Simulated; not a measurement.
# Eu2Ir2Mg8, r2SCAN +U: a self-consistent calculation at fixed positions

Program: an electronic-structure code (development build), plane waves with its own PAW datasets. The cell is a known structure type with other elements put in, at an estimated volume. It was generated, and needn't be a real material.

## Input

Lengths are in Å, energies in eV and positions fractional. Keys for the starting density, mixing and convergence are left out.

```yaml
crystal:
  lattice:
    - [4.17730214, 0.0, 0.0]
    - [2.08865158, -7.81040758, 0.0]
    - [0.0, 0.0, -6.68969006]
  atoms:
    - { symbol: Eu, position: [0.3748, 0.2504, 0.75] }
    - { symbol: Eu, position: [0.6252, 0.7496, 0.25] }
    - { symbol: Ir, position: [0.71906, 0.56188, 0.75] }
    - { symbol: Ir, position: [0.28094, 0.43812, 0.25] }
    - { symbol: Mg, position: [0.18587, 0.62826, 0.9552] }
    - { symbol: Mg, position: [0.81413, 0.37174, 0.4552] }
    - { symbol: Mg, position: [0.81413, 0.37174, 0.0448] }
    - { symbol: Mg, position: [0.18587, 0.62826, 0.5448] }
    - { symbol: Mg, position: [0.56541, 0.86918, 0.75] }
    - { symbol: Mg, position: [0.43459, 0.13082, 0.25] }
    - { symbol: Mg, position: [0.0, 0.0, 0.0] }
    - { symbol: Mg, position: [0.0, 0.0, 0.5] }
kpoints:
  mp_grid: { grid: [5, 3, 3], shift: [0.0, 0.5, 0.0] }
magnetization:
  spin_polarized: false
scf:
  occupations: { method: fermi_dirac }
hamiltonian:
  pseudopotentials: { kind: paw }
  xc: r2scan
  hubbard:
    projectors: all-electron-ortho-atomic
    sites:
      - { species: Eu, l: f, u: 7.01, j: 0.78 }
      - { species: Ir, l: d, u: 1.44, j: 0.69 }
basis:
  ecutwfc: 500
```

## Result

- Free energy: -56854.3884 eV per cell, -4737.8657 eV per atom (its zero depends on the PAW datasets)
- Energy extrapolated to zero smearing: -56854.2877 eV per cell
- Valence electrons: 148
- k-points at the start of the run: 23 (the crystal's symmetry wasn't imposed)
- Spin: not polarised

Electrons near each atom are the smooth valence density's integral over a sphere (radii in Å: Eu 1.40, Ir 1.40, Mg 1.40). The spheres may overlap, only waves up to 11 Å⁻¹ are summed, and the values aren't ionic charges.

| Atom | Electrons |
|---|---|
| Eu 1 | 14.69 |
| Eu 2 | 14.69 |
| Ir 3 | 16.36 |
| Ir 4 | 16.36 |
| Mg 5 | 9.52 |
| Mg 6 | 9.53 |
| Mg 7 | 9.52 |
| Mg 8 | 9.53 |
| Mg 9 | 9.30 |
| Mg 10 | 9.30 |
| Mg 11 | 9.08 |
| Mg 12 | 9.08 |

Eigenvalues of the Hubbard occupation matrices (for one spin):

- Eu 1 4f: 0.00 0.01 0.01 0.01 1.00 1.00 1.00
- Eu 2 4f: 0.00 0.01 0.01 0.01 1.00 1.00 1.00
- Ir 3 5d: 0.88 0.88 0.88 0.89 0.90
- Ir 4 5d: 0.88 0.88 0.88 0.89 0.90

Long-wave Fourier components of the smooth valence density, as its integral over the cell times exp(-iG·r), in electrons:

| h k l | d, Å | Re | Im |
|---|---|---|---|
| 0 1 0 | 7.810 | -23.7 | 0.00 |
| 0 1 1 | 5.081 | -3.41 | 0.00 |
| 0 1 -1 | 5.081 | 3.41 | 0.00 |
| 1 1 0 | 4.035 | -7.72 | 0.00 |
| 1 0 0 | 4.035 | -7.72 | 0.00 |
| 0 2 0 | 3.905 | 7.95 | 0.00 |
| 1 1 1 | 3.455 | 5.73 | 0.00 |
| 1 1 -1 | 3.455 | -5.73 | 0.00 |
| 1 0 1 | 3.455 | -5.73 | 0.00 |
| 1 0 -1 | 3.455 | 5.73 | 0.00 |
| 0 2 1 | 3.373 | 9.11 | 0.00 |
| 0 2 -1 | 3.373 | -9.11 | 0.00 |
| 0 0 2 | 3.345 | -17.8 | 0.00 |
| 1 2 0 | 3.258 | 8.58 | 0.00 |

This state isn't known to be the ground state.
